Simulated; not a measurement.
# Pd4Sn2Mn2, r2SCAN: a self-consistent calculation at fixed positions

Program: an electronic-structure code (development build), plane waves with its own PAW datasets. The cell is strained, with displaced atoms. It was generated, and needn't be a real material.

## Input

Lengths are in Å, energies in eV and positions fractional. Keys for the starting density, mixing and convergence are left out.

```yaml
crystal:
  lattice:
    - [-3.013909, 6.490575, 3.13588]
    - [3.124918, 0.03739, 3.172108]
    - [3.12896, 3.286138, 0.033349]
  atoms:
    - { symbol: Pd, position: [0.250758, 0.783029, 0.482749] }
    - { symbol: Pd, position: [0.760731, 0.264101, 0.494089] }
    - { symbol: Sn, position: [0.373017, 0.13862, 0.718458] }
    - { symbol: Sn, position: [0.880854, 0.6418, 0.722074] }
    - { symbol: Mn, position: [0.11942, 0.411635, 0.223183] }
    - { symbol: Mn, position: [0.63047, 0.895115, 0.238565] }
    - { symbol: Pd, position: [0.998656, 0.989822, 0.012591] }
    - { symbol: Pd, position: [0.497078, 0.48316, 0.975455] }
kpoints:
  mp_grid: { grid: [3, 5, 5], shift: [0.5, 0.5, 0.0] }
magnetization:
  spin_polarized: false
scf:
  occupations: { method: cold, width: 0.0215 }
  lower_state_search: "off"
hamiltonian:
  pseudopotentials: { kind: paw }
  xc: r2scan
basis:
  ecutwfc: 500
```

## Result

- Free energy: -47826.0342 eV per cell, -5978.2543 eV per atom (its zero depends on the PAW datasets)
- Energy extrapolated to zero smearing: -47826.0343 eV per cell
- Valence electrons: 130
- k-points at the start of the run: 38
- Spin: not polarised

Electrons near each atom are the smooth valence density's integral over a sphere (radii in Å: Pd 1.40, Sn 1.40, Mn 1.40). The spheres may overlap, only waves up to 11 Å⁻¹ are summed, and the values aren't ionic charges.

| Atom | Electrons |
|---|---|
| Pd 1 | 17.45 |
| Pd 2 | 17.46 |
| Sn 3 | 12.39 |
| Sn 4 | 12.42 |
| Mn 5 | 14.36 |
| Mn 6 | 14.30 |
| Pd 7 | 17.50 |
| Pd 8 | 17.43 |

Long-wave Fourier components of the smooth valence density, as the integral over the cell of the density times exp(-iG·r), in electrons:

| h k l | d, Å | Re | Im |
|---|---|---|---|
| 1 0 0 | 7.234 | 2.16 | 0.04 |
| 1 0 1 | 3.905 | 0.29 | -4.07 |
| 0 1 0 | 3.807 | 1.10 | 0.32 |
| 0 1 1 | 3.795 | -0.46 | -3.35 |
| 1 1 1 | 3.704 | 2.50 | 10.8 |
| 0 0 1 | 3.651 | -0.86 | -5.31 |
| 1 -1 0 | 3.647 | -2.33 | -1.04 |
| 2 0 0 | 3.617 | 0.58 | -1.59 |
| 2 0 1 | 3.256 | 10.6 | -3.87 |
| 1 1 0 | 3.146 | 10.0 | 3.60 |
| 1 -1 -1 | 3.099 | 9.72 | -1.18 |
| 2 1 1 | 2.954 | -2.04 | -3.07 |
| 2 -1 0 | 2.892 | -5.18 | 0.98 |
| 1 0 -1 | 2.855 | 0.14 | 2.17 |

This state isn't known to be the ground state. Spin polarisation was switched off, and a magnetic state may lie much lower.
